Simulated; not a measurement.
# K2NaF6Mo, a composed functional: a self-consistent calculation at fixed positions

Program: an electronic-structure code (development build), plane waves with its own PAW datasets. The cell is strained, with displaced atoms. It was generated, and needn't be a real material. It carries a charge of +2 e.

## Input

Lengths are in Å, energies in eV and positions fractional. Keys for the starting density, mixing and convergence are left out.

```yaml
crystal:
  lattice:
    - [-0.252959, 4.188556, 4.100723]
    - [4.088399, -0.249069, 4.096832]
    - [3.987611, 4.083878, -0.14828]
  atoms:
    - { symbol: K, position: [0.230358, 0.284866, 0.263613] }
    - { symbol: K, position: [0.78258, 0.791265, 0.73387] }
    - { symbol: Na, position: [0.463661, 0.49267, 0.51164] }
    - { symbol: F, position: [0.783101, 0.202342, 0.273577] }
    - { symbol: F, position: [0.235684, 0.794102, 0.234849] }
    - { symbol: F, position: [0.25997, 0.702735, 0.790455] }
    - { symbol: F, position: [0.762441, 0.204643, 0.802158] }
    - { symbol: F, position: [0.249092, 0.24487, 0.725946] }
    - { symbol: F, position: [0.776811, 0.732134, 0.231516] }
    - { symbol: Mo, position: [0.998872, 0.992252, 0.002526] }
kpoints:
  mp_grid: { grid: [4, 4, 4], shift: [0.0, 0.0, 0.5] }
magnetization:
  spin_polarized: false
scf:
  occupations: { method: fermi_dirac }
  lower_state_search: "off"
hamiltonian:
  pseudopotentials: { kind: paw }
  xc: { exchange: r2scan, correlation: pbe }
total_charge: 2
basis:
  ecutwfc: 500
```

## Result

- Free energy: -14420.6907 eV per cell, -1442.0691 eV per atom (its zero depends on the PAW datasets)
- Energy extrapolated to zero smearing: -14420.5856 eV per cell
- Valence electrons: 81
- k-points at the start of the run: 32
- Spin: not polarised

Electrons near each atom are the smooth valence density's integral over a sphere (radii in Å: K 1.40, Na 1.40, F 0.96, Mo 1.40). The spheres may overlap, only waves up to 11 Å⁻¹ are summed, and the values aren't ionic charges.

| Atom | Electrons |
|---|---|
| K 1 | 7.80 |
| K 2 | 7.82 |
| Na 3 | 8.72 |
| F 4 | 6.69 |
| F 5 | 6.70 |
| F 6 | 6.68 |
| F 7 | 6.72 |
| F 8 | 6.70 |
| F 9 | 6.68 |
| Mo 10 | 12.50 |

Long-wave Fourier components of the smooth valence density, as the integral over the cell of the density times exp(-iG·r), in electrons:

| h k l | d, Å | Re | Im |
|---|---|---|---|
| 1 0 0 | 4.984 | 8.25 | -2.11 |
| 0 1 0 | 4.973 | 5.97 | 0.14 |
| 0 0 1 | 4.822 | 4.38 | -0.10 |
| 1 1 1 | 4.598 | 2.08 | -0.75 |
| 1 0 1 | 4.247 | 16.6 | -0.70 |
| 1 1 0 | 4.169 | 16.4 | 8.29 |
| 0 1 1 | 4.151 | 16.5 | 2.97 |
| 1 -1 0 | 3.103 | 14.9 | 5.96 |
| 0 1 -1 | 3.031 | 13.0 | 3.63 |
| 1 0 -1 | 3.000 | 12.7 | 4.66 |
| 2 1 1 | 2.922 | 11.5 | -1.08 |
| 1 2 1 | 2.886 | 11.2 | -8.47 |
| 1 1 2 | 2.850 | 12.6 | 6.04 |
| 1 -1 1 | 2.631 | -6.18 | -0.40 |

This state isn't known to be the ground state.
